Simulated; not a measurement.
# TeNi3O6, revPBE +U: a self-consistent calculation at fixed positions

Program: an electronic-structure code (development build), plane waves with its own PAW datasets. The cell is strained, with displaced atoms. It was generated, and needn't be a real material.

## Input

Lengths are in Å, energies in eV and positions fractional. Keys for the starting density, mixing and convergence are left out.

```yaml
crystal:
  lattice:
    - [2.526055, 4.350349, -0.028843]
    - [-2.38366, 4.268137, -0.044644]
    - [-2.416931, 1.357193, 4.426212]
  atoms:
    - { symbol: Te, position: [0.688365, 0.590557, 0.113104] }
    - { symbol: Ni, position: [0.510487, 0.977409, 0.516197] }
    - { symbol: Ni, position: [0.20603, 0.574548, 0.638122] }
    - { symbol: Ni, position: [0.011143, 0.980042, 0.035659] }
    - { symbol: O, position: [0.910405, 0.480703, 0.850706] }
    - { symbol: O, position: [0.611587, 0.077193, 0.827603] }
    - { symbol: O, position: [0.313509, 0.768994, 0.852911] }
    - { symbol: O, position: [0.424155, 0.754859, 0.322432] }
    - { symbol: O, position: [0.80559, 0.111837, 0.326239] }
    - { symbol: O, position: [0.084486, 0.462964, 0.347634] }
kpoints:
  mp_grid: { grid: [5, 5, 4], shift: [0.0, 0.0, 0.0] }
magnetization:
  spin_polarized: false
scf:
  occupations: { method: fermi_dirac }
  lower_state_search: "off"
hamiltonian:
  pseudopotentials: { kind: paw }
  xc: revpbe
  hubbard: { projectors: atomic, sites: [{ species: Ni, l: d, u_eff: 4.54 }] }
basis:
  ecutwfc: 420
```

## Result

- Free energy: -27911.6238 eV per cell, -2791.1624 eV per atom (its zero depends on the PAW datasets)
- Energy extrapolated to zero smearing: -27911.4914 eV per cell
- Valence electrons: 106
- k-points at the start of the run: 51
- Spin: not polarised

Electrons near each atom are the smooth valence density's integral over a sphere (radii in Å: Te 1.40, Ni 1.38, O 0.95). The spheres may overlap, only waves up to 11 Å⁻¹ are summed, and the values aren't ionic charges.

| Atom | Electrons |
|---|---|
| Te 1 | 15.99 |
| Ni 2 | 18.15 |
| Ni 3 | 18.06 |
| Ni 4 | 18.43 |
| O 5 | 5.83 |
| O 6 | 5.75 |
| O 7 | 5.86 |
| O 8 | 5.86 |
| O 9 | 5.86 |
| O 10 | 5.74 |

Eigenvalues of the Hubbard occupation matrices (for one spin):

- Ni 2 3d: 0.60 0.84 0.99 0.99 0.99
- Ni 3 3d: 0.56 0.85 0.99 0.99 0.99
- Ni 4 3d: 0.65 0.78 0.99 0.99 0.99

Long-wave Fourier components of the smooth valence density, as its integral over the cell times exp(-iG·r), in electrons:

| h k l | d, Å | Re | Im |
|---|---|---|---|
| 0 0 1 | 4.446 | -0.40 | 1.68 |
| 1 1 0 | 4.119 | 1.17 | 1.83 |
| 1 0 0 | 4.112 | -0.10 | -3.00 |
| 0 1 1 | 3.993 | -0.07 | -3.70 |
| 1 0 -1 | 3.634 | 5.93 | 16.7 |
| 1 1 1 | 3.590 | 7.17 | -20.8 |
| 0 1 0 | 3.580 | 6.26 | 18.6 |
| 1 1 -1 | 2.659 | 36.4 | -9.59 |
| 1 0 1 | 2.638 | 31.9 | 10.9 |
| 0 1 2 | 2.595 | 31.8 | 10.7 |
| 2 1 0 | 2.515 | 32.8 | 1.92 |
| 1 -1 -1 | 2.454 | 33.1 | -0.43 |
| 1 2 1 | 2.443 | 34.3 | 1.95 |
| 1 0 -2 | 2.273 | 4.47 | 4.03 |

This state isn't known to be the ground state.
